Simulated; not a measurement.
# F5VHf, BLYP: a self-consistent calculation at fixed positions

Program: an electronic-structure code (development build), plane waves with its own PAW datasets. The cell is a crystal's, with a point defect. It was generated, and needn't be a real material.

## Input

Lengths are in Å, energies in eV and positions fractional. Keys for the starting density, mixing and convergence are left out.

```yaml
crystal:
  lattice:
    - [0.108887, 4.056084, 4.115417]
    - [3.91615, 0.043874, 4.180429]
    - [3.924927, 4.129874, 0.035097]
  atoms:
    - { symbol: F, position: [0.231899, 0.25617, 0.764697] }
    - { symbol: F, position: [0.745757, 0.769773, 0.263157] }
    - { symbol: F, position: [0.755599, 0.230753, 0.258095] }
    - { symbol: F, position: [0.234638, 0.753056, 0.75718] }
    - { symbol: F, position: [0.766974, 0.237726, 0.744036] }
    - { symbol: V, position: [0.505916, 0.488454, 0.495993] }
    - { symbol: Hf, position: [0.993016, 0.999988, 0.997076] }
kpoints:
  mp_grid: { grid: [4, 4, 4], shift: [0.5, 0.5, 0.0] }
magnetization:
  spin_polarized: false
scf:
  occupations: { method: fermi_dirac }
  lower_state_search: "off"
hamiltonian:
  pseudopotentials: { kind: paw }
  xc: blyp
total_charge: -1
basis:
  ecutwfc: 420
```

## Result

- Free energy: -22715.9862 eV per cell, -3245.1409 eV per atom (its zero depends on the PAW datasets)
- Energy extrapolated to zero smearing: -22715.7910 eV per cell
- Valence electrons: 75
- k-points at the start of the run: 32
- Spin: not polarised

Electrons near each atom are the smooth valence density's integral over a sphere (radii in Å: F 0.96, V 1.40, Hf 1.40). The spheres may overlap, only waves up to 11 Å⁻¹ are summed, and the values aren't ionic charges.

| Atom | Electrons |
|---|---|
| F 1 | 6.76 |
| F 2 | 6.77 |
| F 3 | 6.85 |
| F 4 | 6.84 |
| F 5 | 6.80 |
| V 6 | 12.38 |
| Hf 7 | 24.84 |

Long-wave Fourier components of the smooth valence density, as its integral over the cell times exp(-iG·r), in electrons:

| h k l | d, Å | Re | Im |
|---|---|---|---|
| 1 1 1 | 4.714 | 11.8 | 6.70 |
| 0 0 1 | 4.657 | 10.6 | 6.24 |
| 0 1 0 | 4.641 | 12.7 | -6.83 |
| 1 0 0 | 4.542 | 12.7 | 7.40 |
| 1 1 0 | 4.129 | 36.7 | 2.19 |
| 1 0 1 | 4.070 | 48.2 | 1.17 |
| 0 1 1 | 3.864 | 35.6 | -0.03 |
| 0 1 -1 | 2.910 | 19.6 | 0.85 |
| 2 1 1 | 2.887 | 19.5 | 3.57 |
| 1 2 1 | 2.858 | 9.24 | 3.62 |
| 1 1 2 | 2.845 | 19.1 | 0.00 |
| 1 0 -1 | 2.787 | 8.95 | -3.36 |
| 1 -1 0 | 2.761 | 18.9 | 2.67 |
| 2 2 1 | 2.491 | 6.36 | 5.95 |

This state isn't known to be the ground state.
